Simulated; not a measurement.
# KO2Nd, a composed functional: a self-consistent calculation at fixed positions

Program: an electronic-structure code (development build), plane waves with its own PAW datasets. The cell is a known structure type with other elements put in, at an estimated volume. It was generated, and needn't be a real material.

## Input

Lengths are in Å, energies in eV and positions fractional. Keys for the starting density, mixing and convergence are left out.

```yaml
crystal:
  lattice:
    - [3.511033, 0.0, 0.0]
    - [-1.755516, 3.040646, 0.0]
    - [0.0, -2.027094, 6.339646]
  atoms:
    - { symbol: K, position: [0.0, 0.0, 0.0], spin: 0.0 }
    - { symbol: O, position: [0.24, 0.48, 0.72], spin: 0.0 }
    - { symbol: O, position: [0.76, 0.52, 0.28], spin: 0.0 }
    - { symbol: Nd, position: [0.5, 0.0, 0.5], spin: 3.0 }
kpoints:
  mp_grid: { grid: [4, 4, 2], shift: [0, 0, 0] }
magnetization:
  spin_polarized: true
scf:
  occupations: { method: fermi_dirac, width: 0.0123 }
hamiltonian:
  pseudopotentials: { kind: paw }
  xc: { preset: r2scan0, exx: 0.387 }
basis:
  ecutwfc: 500
```

## Result

The hybrid ran on the mesh above. Its free energy and density were then corrected to a 6×6×3 mesh, by adding the change that an r2SCAN run showed between the two meshes.

- Free energy: -10027.2304 eV per cell, -2506.8076 eV per atom (its zero depends on the PAW datasets)
- Valence electrons: 35
- Spin: collinear
- Total spin moment of the cell: about 3.0 μB

Electrons near each atom are the smooth valence density's integral over a sphere (radii in Å: K 1.40, O 0.95, Nd 1.40). The spheres may overlap, only waves up to 11 Å⁻¹ are summed, and the values aren't ionic charges. The spin moments are the program's own, from other spheres that don't overlap.

| Atom | Electrons | Spin moment, μB |
|---|---|---|
| K 1 | 7.92 | 0.00 |
| O 2 | 5.70 | -0.03 |
| O 3 | 5.70 | -0.03 |
| Nd 4 | 11.42 | 2.94 |

Long-wave Fourier components of the smooth valence density, as its integral over the cell times exp(-iG·r), in electrons:

| h k l | d, Å | Re | Im |
|---|---|---|---|
| 0 0 1 | 6.340 | -5.83 | 0.00 |
| 0 0 2 | 3.170 | 3.33 | 0.00 |
| 0 1 -1 | 3.002 | -0.83 | 0.00 |
| 1 0 0 | 3.002 | -0.83 | 0.00 |
| 1 -1 0 | 3.002 | -0.83 | 0.00 |
| 0 1 0 | 2.896 | 2.16 | 0.00 |
| 1 0 -1 | 2.896 | 2.16 | 0.00 |
| 1 -1 1 | 2.896 | 2.16 | 0.00 |
| 0 1 -2 | 2.562 | 17.5 | 0.00 |
| 1 0 1 | 2.562 | 17.5 | 0.00 |
| 1 -1 -1 | 2.562 | 17.5 | 0.00 |
| 1 -1 2 | 2.375 | 1.65 | 0.00 |
| 0 1 1 | 2.375 | 1.65 | 0.00 |
| 1 0 -2 | 2.375 | 1.65 | 0.00 |

This state isn't known to be the ground state. A hybrid can settle in a wrong state on a partly filled d or f shell, so these values are doubtful.
